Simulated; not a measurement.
# Ca2Mo2O8, r2SCAN: a self-consistent calculation at fixed positions

Program: an electronic-structure code (development build), plane waves with its own PAW datasets. The cell is strained, with displaced atoms. It was generated, and needn't be a real material.

## Input

Lengths are in Å, energies in eV and positions fractional. Keys for the starting density, mixing and convergence are left out.

```yaml
crystal:
  lattice:
    - [-2.52634244, 5.34197223, 2.52138077]
    - [2.4559386, -5.32642707, 2.5024419]
    - [2.53931552, 5.33249201, -2.48839089]
  atoms:
    - { symbol: Ca, position: [0.61411664, 0.24931039, 0.85727807] }
    - { symbol: Ca, position: [0.37964227, 0.74893513, 0.1350851] }
    - { symbol: Mo, position: [0.11384276, 0.25136227, 0.37763037] }
    - { symbol: Mo, position: [0.87910281, 0.75054799, 0.63262201] }
    - { symbol: O, position: [0.17690706, 0.13122978, 0.8747839] }
    - { symbol: O, position: [0.75403755, 0.38050205, 0.55934688] }
    - { symbol: O, position: [0.82527161, 0.88563572, 0.13022258] }
    - { symbol: O, position: [0.25448591, 0.62325027, 0.44277543] }
    - { symbol: O, position: [0.04949677, 0.32926483, 0.71436892] }
    - { symbol: O, position: [0.39213853, 0.17480157, 0.21128175] }
    - { symbol: O, position: [0.96052035, 0.68207715, 0.27785789] }
    - { symbol: O, position: [0.61688173, 0.82856237, 0.77444314] }
kpoints:
  mp_grid: { grid: [4, 5, 4], shift: [0.0, 0.5, 0.0] }
magnetization:
  spin_polarized: false
scf:
  occupations: { method: fermi_dirac, width: 0.0265 }
  lower_state_search: "off"
hamiltonian:
  pseudopotentials: { kind: paw }
  xc: r2scan
basis:
  ecutwfc: 500
```

## Result

- Free energy: -18134.4671 eV per cell, -1511.2056 eV per atom (its zero depends on the PAW datasets)
- Energy extrapolated to zero smearing: -18134.4671 eV per cell
- Valence electrons: 96
- k-points at the start of the run: 42
- Spin: not polarised

Electrons near each atom are the smooth valence density's integral over a sphere (radii in Å: Ca 1.40, Mo 1.40, O 0.95). The spheres may overlap, only waves up to 11 Å⁻¹ are summed, and the values aren't ionic charges.

| Atom | Electrons |
|---|---|
| Ca 1 | 8.70 |
| Ca 2 | 8.69 |
| Mo 3 | 15.43 |
| Mo 4 | 15.26 |
| O 5 | 6.07 |
| O 6 | 6.09 |
| O 7 | 6.10 |
| O 8 | 6.09 |
| O 9 | 5.83 |
| O 10 | 5.75 |
| O 11 | 5.74 |
| O 12 | 5.79 |

Long-wave Fourier components of the smooth valence density, as its integral over the cell times exp(-iG·r), in electrons:

| h k l | d, Å | Re | Im |
|---|---|---|---|
| 1 -1 1 | 5.337 | 2.76 | -0.43 |
| 1 0 0 | 4.556 | 11.1 | -0.04 |
| 0 1 -1 | 4.535 | 9.76 | 0.48 |
| 0 0 1 | 4.529 | -7.19 | 0.61 |
| 1 -1 0 | 4.520 | 6.85 | 0.72 |
| 1 0 -1 | 3.562 | 0.48 | -0.24 |
| 0 1 0 | 3.522 | 0.05 | -0.19 |
| 2 -1 0 | 2.966 | 27.2 | 1.23 |
| 0 1 -2 | 2.959 | -26.8 | -0.75 |
| 1 0 1 | 2.948 | -26.8 | -0.52 |
| 1 -2 1 | 2.932 | 26.2 | 1.12 |
| 2 -1 1 | 2.912 | -4.59 | 0.58 |
| 1 -1 2 | 2.901 | -8.25 | 1.18 |
| 1 -2 2 | 2.895 | -5.03 | -0.12 |

This state isn't known to be the ground state.
